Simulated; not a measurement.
# Mo2S4, r2SCAN: a self-consistent calculation at fixed positions

Program: an electronic-structure code (development build), plane waves with its own PAW datasets. The cell is a known structure type with other elements put in, at an estimated volume. It was generated, and needn't be a real material.

## Input

Lengths are in Å, energies in eV and positions fractional. Keys for the starting density, mixing and convergence are left out.

```yaml
crystal:
  lattice:
    - [3.22265469, 0.0, 0.0]
    - [-1.61132784, 2.79090157, 0.0]
    - [0.0, 0.0, 11.74087564]
  atoms:
    - { symbol: Mo, position: [0.0, 0.0, 0.25] }
    - { symbol: Mo, position: [0.0, 0.0, 0.75] }
    - { symbol: S, position: [0.3333, 0.6667, 0.384] }
    - { symbol: S, position: [0.6666, 0.3333, 0.884] }
    - { symbol: S, position: [0.3333, 0.6667, 0.116] }
    - { symbol: S, position: [0.6667, 0.3334, 0.616] }
kpoints:
  mp_grid: { grid: [6, 6, 2], shift: [0.0, 0.0, 0.5] }
magnetization:
  spin_polarized: false
scf:
  occupations: { method: fermi_dirac, width: 0.0663 }
  lower_state_search: "off"
hamiltonian:
  pseudopotentials: { kind: paw }
  xc: r2scan
basis:
  ecutwfc: 500
```

## Result

- Free energy: -13564.0754 eV per cell, -2260.6792 eV per atom (its zero depends on the PAW datasets)
- Energy extrapolated to zero smearing: -13564.0752 eV per cell
- Valence electrons: 52
- k-points at the start of the run: 21
- Spin: not polarised

Electrons near each atom are the smooth valence density's integral over a sphere (radii in Å: Mo 1.40, S 1.32). The spheres may overlap, only waves up to 11 Å⁻¹ are summed, and the values aren't ionic charges.

| Atom | Electrons |
|---|---|
| Mo 1 | 12.79 |
| Mo 2 | 12.79 |
| S 3 | 5.45 |
| S 4 | 5.45 |
| S 5 | 5.45 |
| S 6 | 5.45 |

Long-wave Fourier components of the smooth valence density, as its integral over the cell times exp(-iG·r), in electrons:

| h k l | d, Å | Re | Im |
|---|---|---|---|
| 0 0 2 | 5.870 | -21.2 | 0.00 |
| 0 0 4 | 2.935 | 5.23 | 0.00 |
| 1 -1 0 | 2.791 | 9.62 | 0.00 |
| 0 1 0 | 2.791 | 9.62 | 0.00 |
| 1 0 0 | 2.791 | 9.62 | 0.00 |
| 1 -1 1 | 2.715 | 5.01 | 0.00 |
| 1 -1 -1 | 2.715 | -5.01 | 0.00 |
| 0 1 1 | 2.715 | 5.01 | 0.00 |
| 0 1 -1 | 2.715 | -5.01 | 0.00 |
| 1 0 1 | 2.715 | -5.01 | 0.00 |
| 1 0 -1 | 2.715 | 5.01 | 0.00 |
| 1 -1 2 | 2.521 | -12.8 | 0.00 |
| 1 -1 -2 | 2.521 | -12.8 | 0.00 |
| 0 1 2 | 2.521 | -12.8 | 0.00 |

This state isn't known to be the ground state.
